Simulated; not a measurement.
# LaTe, a composed functional: a self-consistent calculation at fixed positions

Program: an electronic-structure code (development build), plane waves with its own PAW datasets. The cell is a known structure type with other elements put in, then strained and with its atoms displaced. It was generated, and needn't be a real material.

## Input

Lengths are in Å, energies in eV and positions fractional. Keys for the starting density, mixing and convergence are left out.

```yaml
crystal:
  lattice:
    - [0.001132, 3.246276, 3.246354]
    - [3.23983, 0.005545, 3.241941]
    - [3.240023, 3.242056, 0.005352]
  atoms:
    - { symbol: La, position: [0.080317, 0.935389, 0.057866] }
    - { symbol: Te, position: [0.565358, 0.488545, 0.434798] }
kpoints:
  mp_grid: { grid: [5, 5, 5], shift: [0.0, 0.5, 0.5] }
magnetization:
  spin_polarized: false
scf:
  occupations: { method: fermi_dirac, width: 0.072 }
  lower_state_search: "off"
hamiltonian:
  pseudopotentials: { kind: paw }
  xc: { exchange: slater, correlation: none }
basis:
  ecutwfc: 420
```

## Result

- Free energy: -12619.5800 eV per cell, -6309.7900 eV per atom (its zero depends on the PAW datasets)
- Energy extrapolated to zero smearing: -12619.5669 eV per cell
- Valence electrons: 27
- k-points at the start of the run: 63
- Spin: not polarised

Electrons near each atom are the smooth valence density's integral over a sphere (radii in Å: La 1.40, Te 1.40). The spheres may overlap, only waves up to 11 Å⁻¹ are summed, and the values aren't ionic charges.

| Atom | Electrons |
|---|---|
| La 1 | 8.24 |
| Te 2 | 14.29 |

Long-wave Fourier components of the smooth valence density, as its integral over the cell times exp(-iG·r), in electrons:

| h k l | d, Å | Re | Im |
|---|---|---|---|
| 1 1 1 | 3.747 | -6.23 | -3.26 |
| 1 0 0 | 3.745 | -5.45 | 1.81 |
| 0 0 1 | 3.739 | -5.10 | -6.41 |
| 0 1 0 | 3.738 | -6.11 | 1.37 |
| 1 1 0 | 3.241 | 13.9 | -3.77 |
| 1 0 1 | 3.241 | 12.8 | -3.41 |
| 0 1 1 | 3.239 | 13.3 | 4.82 |
| 2 1 1 | 2.296 | 7.94 | -4.17 |
| 1 1 2 | 2.292 | 7.78 | 1.67 |
| 1 2 1 | 2.292 | 9.24 | 0.89 |
| 1 0 -1 | 2.291 | 7.04 | -5.51 |
| 1 -1 0 | 2.291 | 7.59 | -4.99 |
| 0 1 -1 | 2.289 | 8.25 | -0.83 |
| 2 1 2 | 1.956 | -5.38 | -1.68 |

This state isn't known to be the ground state.
